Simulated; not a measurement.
# Ag3BO3, r2SCAN: a self-consistent calculation at fixed positions

Program: an electronic-structure code (development build), plane waves with its own PAW datasets. The cell is a known structure type with other elements put in, at an estimated volume, with no exact symmetry. It was generated, and needn't be a real material.

## Input

Lengths are in Å, energies in eV and positions fractional. Keys for the starting density, mixing and convergence are left out.

```yaml
crystal:
  lattice:
    - [4.83690571, 2.76969317, 1.10995743]
    - [-4.84721169, 2.78941824, 1.10521579]
    - [0.01192965, -5.55587888, 1.09941145]
  atoms:
    - { symbol: Ag, position: [0.491864, 0.504159, 0.993484] }
    - { symbol: Ag, position: [9.4e-05, 0.500992, 0.499994] }
    - { symbol: Ag, position: [0.517142, 0.010796, 0.5171] }
    - { symbol: B, position: [0.007005, 0.009077, 0.006961] }
    - { symbol: O, position: [0.863931, 0.13274, 4.2e-05] }
    - { symbol: O, position: [0.00239, 0.855788, 0.134027] }
    - { symbol: O, position: [0.128966, 0.995494, 0.858078] }
kpoints:
  mp_grid: { grid: [6, 6, 6], shift: [0.5, 0.5, 0.0] }
magnetization:
  spin_polarized: false
scf:
  occupations: { method: fermi_dirac, width: 0.0411 }
  lower_state_search: "off"
hamiltonian:
  pseudopotentials: { kind: paw }
  xc: r2scan
basis:
  ecutwfc: 500
```

## Result

- Free energy: -24672.6391 eV per cell, -3524.6627 eV per atom (its zero depends on the PAW datasets)
- Energy extrapolated to zero smearing: -24672.6378 eV per cell
- Valence electrons: 78
- k-points at the start of the run: 108
- Spin: not polarised

Electrons near each atom are the smooth valence density's integral over a sphere (radii in Å: Ag 1.40, B 1.15, O 0.95). The spheres may overlap, only waves up to 11 Å⁻¹ are summed, and the values aren't ionic charges.

| Atom | Electrons |
|---|---|
| Ag 1 | 18.08 |
| Ag 2 | 18.11 |
| Ag 3 | 18.13 |
| B 4 | 6.17 |
| O 5 | 5.99 |
| O 6 | 5.91 |
| O 7 | 5.96 |

Long-wave Fourier components of the smooth valence density, as its integral over the cell times exp(-iG·r), in electrons:

| h k l | d, Å | Re | Im |
|---|---|---|---|
| 1 -1 0 | 4.842 | -7.73 | -1.14 |
| 0 1 -1 | 4.828 | -7.71 | -2.44 |
| 1 0 -1 | 4.811 | -7.44 | 2.50 |
| 1 0 0 | 3.083 | -0.79 | 0.73 |
| 0 1 0 | 3.083 | -1.17 | -0.17 |
| 0 0 1 | 3.078 | -1.05 | 2.01 |
| 1 -2 1 | 2.796 | -13.9 | -2.14 |
| 2 -1 -1 | 2.786 | -13.7 | -0.92 |
| 1 1 -2 | 2.779 | -13.8 | -1.04 |
| 1 -1 1 | 2.600 | 37.5 | -0.03 |
| 1 1 -1 | 2.597 | 37.7 | -1.02 |
| 1 -1 -1 | 2.595 | 37.7 | 0.98 |
| 2 -2 0 | 2.421 | 27.2 | -7.46 |
| 0 2 -2 | 2.414 | 27.7 | -9.63 |

This state isn't known to be the ground state.
